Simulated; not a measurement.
# ClLuO4Bi2Ir2Mn6N2, PBE: a self-consistent calculation at fixed positions

Program: an electronic-structure code (development build), plane waves with its own PAW datasets. The cell is a stack of two films. It was generated, and needn't be a real material.

## Input

Lengths are in Å, energies in eV and positions fractional. Keys for the starting density, mixing and convergence are left out.

```yaml
crystal:
  lattice:
    - [3.905039, 0.005476, 0.114255]
    - [0.005476, 4.023412, 0.015998]
    - [0.521779, 0.073058, 17.810877]
  atoms:
    - { symbol: Cl, position: [0.143098, 0.960077, 0.432639] }
    - { symbol: Lu, position: [0.135506, 0.937387, 0.19421] }
    - { symbol: O, position: [0.643009, 0.94673, 0.116061] }
    - { symbol: O, position: [0.147522, 0.46534, 0.120005] }
    - { symbol: O, position: [0.643717, 0.955555, 0.263715] }
    - { symbol: O, position: [0.133616, 0.458871, 0.26789] }
    - { symbol: Bi, position: [0.626059, 0.459504, 0.050666] }
    - { symbol: Bi, position: [0.650458, 0.45605, 0.325718] }
    - { symbol: Ir, position: [0.765288, 0.692887, 0.569736] }
    - { symbol: Ir, position: [0.777775, 0.687053, 0.797182] }
    - { symbol: Mn, position: [0.28582, 0.675778, 0.68175] }
    - { symbol: Mn, position: [0.275691, 0.690846, 0.909641] }
    - { symbol: Mn, position: [0.270624, 0.187314, 0.568805] }
    - { symbol: Mn, position: [0.277669, 0.189398, 0.79658] }
    - { symbol: Mn, position: [0.769721, 0.211355, 0.68384] }
    - { symbol: Mn, position: [0.782554, 0.215755, 0.907684] }
    - { symbol: "N", position: [0.272383, 0.207146, 0.682822] }
    - { symbol: "N", position: [0.260061, 0.191682, 0.910504] }
kpoints:
  mp_grid: { grid: [5, 5, 1], shift: [0.0, 0.5, 0.5] }
magnetization:
  spin_polarized: false
scf:
  occupations: { method: fermi_dirac }
  lower_state_search: "off"
hamiltonian:
  pseudopotentials: { kind: paw }
  xc: pbe
basis:
  ecutwfc: 420
```

## Result

- Free energy: -90906.1778 eV per cell, -5050.3432 eV per atom (its zero depends on the PAW datasets)
- Energy extrapolated to zero smearing: -90905.8016 eV per cell
- Valence electrons: 220
- k-points at the start of the run: 13
- Spin: not polarised

Electrons near each atom are the smooth valence density's integral over a sphere (radii in Å: Cl 1.28, Lu 1.40, O 0.95, Bi 1.40, Ir 1.40, Mn 1.40, N 1.02). The spheres may overlap, only waves up to 11 Å⁻¹ are summed, and the values aren't ionic charges.

| Atom | Electrons |
|---|---|
| Cl 1 | 6.14 |
| Lu 2 | 22.89 |
| O 3 | 5.62 |
| O 4 | 5.64 |
| O 5 | 5.69 |
| O 6 | 5.71 |
| Bi 7 | 12.72 |
| Bi 8 | 12.73 |
| Ir 9 | 15.63 |
| Ir 10 | 15.75 |
| Mn 11 | 14.80 |
| Mn 12 | 14.63 |
| Mn 13 | 14.31 |
| Mn 14 | 14.71 |
| Mn 15 | 14.87 |
| Mn 16 | 14.88 |
| N 17 | 5.05 |
| N 18 | 4.95 |

Long-wave Fourier components of the smooth valence density, as its integral over the cell times exp(-iG·r), in electrons:

| h k l | d, Å | Re | Im |
|---|---|---|---|
| 0 0 1 | 17.788 | 12.5 | 30.3 |
| 0 0 2 | 8.894 | -35.1 | -17.6 |
| 0 0 3 | 5.929 | -9.05 | 29.9 |
| 0 0 4 | 4.447 | -15.5 | 0.84 |
| 0 1 0 | 4.023 | 1.38 | -3.83 |
| 0 1 1 | 3.931 | 8.42 | -10.2 |
| 0 1 -1 | 3.917 | -13.5 | 7.91 |
| 1 0 0 | 3.900 | 1.49 | -10.1 |
| 1 0 1 | 3.857 | -2.38 | -8.36 |
| 1 0 -1 | 3.764 | 0.39 | 7.06 |
| 0 1 2 | 3.677 | -5.49 | -13.3 |
| 0 1 -2 | 3.655 | -17.4 | 6.24 |
| 1 0 2 | 3.651 | -17.6 | 5.33 |
| 0 0 5 | 3.558 | -11.0 | 8.47 |

This state isn't known to be the ground state.
